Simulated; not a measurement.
# EuMo3B, HSE06: a self-consistent calculation at fixed positions

Program: an electronic-structure code (development build), plane waves with its own PAW datasets. The cell is a known structure type with other elements put in, at an estimated volume. It was generated, and needn't be a real material.

## Input

Lengths are in Å, energies in eV and positions fractional. Keys for the starting density, mixing and convergence are left out.

```yaml
crystal:
  lattice:
    - [4.192375, 0.0, 0.0]
    - [0.0, 4.192375, 0.0]
    - [0.0, 0.0, 4.192375]
  atoms:
    - { symbol: Eu, position: [0.0, 0.0, 0.0] }
    - { symbol: Mo, position: [0.0, 0.5, 0.5] }
    - { symbol: Mo, position: [0.5, 0.0, 0.5] }
    - { symbol: Mo, position: [0.5, 0.5, 0.0] }
    - { symbol: B, position: [0.5, 0.5, 0.5] }
kpoints:
  mp_grid: { grid: [3, 3, 3], shift: [0, 0, 0] }
magnetization:
  spin_polarized: false
scf:
  occupations: { method: gaussian, width: 0.0123 }
hamiltonian:
  pseudopotentials: { kind: paw }
  xc: hse06
basis:
  ecutwfc: 420
```

## Result

The hybrid ran on the mesh above. Its free energy and density were then corrected to a 4×4×4 mesh, by adding the change that a PBE run showed between the two meshes.

- Free energy: -23787.5586 eV per cell, -4757.5117 eV per atom (its zero depends on the PAW datasets)
- Valence electrons: 62
- Spin: not polarised

Electrons near each atom are the smooth valence density's integral over a sphere (radii in Å: Eu 1.40, Mo 1.40, B 1.15). The spheres may overlap, only waves up to 11 Å⁻¹ are summed, and the values aren't ionic charges.

| Atom | Electrons |
|---|---|
| Eu 1 | 15.08 |
| Mo 2 | 13.00 |
| Mo 3 | 13.00 |
| Mo 4 | 13.00 |
| B 5 | 3.78 |

Long-wave Fourier components of the smooth valence density, as its integral over the cell times exp(-iG·r), in electrons:

| h k l | d, Å | Re | Im |
|---|---|---|---|
| 0 0 1 | 4.192 | 0.02 | 0.00 |
| 0 1 0 | 4.192 | 0.02 | 0.00 |
| 1 0 0 | 4.192 | 0.02 | 0.00 |
| 0 1 1 | 2.965 | 3.25 | 0.00 |
| 0 1 -1 | 2.965 | 3.30 | 0.00 |
| 1 0 1 | 2.965 | 3.25 | 0.00 |
| 1 0 -1 | 2.965 | 3.30 | 0.00 |
| 1 1 0 | 2.965 | 3.25 | 0.00 |
| 1 -1 0 | 2.965 | 3.30 | 0.00 |
| 1 1 1 | 2.421 | 24.2 | 0.00 |
| 1 1 -1 | 2.421 | 24.2 | 0.00 |
| 1 -1 1 | 2.421 | 24.2 | 0.00 |
| 1 -1 -1 | 2.421 | 24.2 | 0.00 |
| 0 0 2 | 2.096 | 20.9 | 0.00 |

This state isn't known to be the ground state.
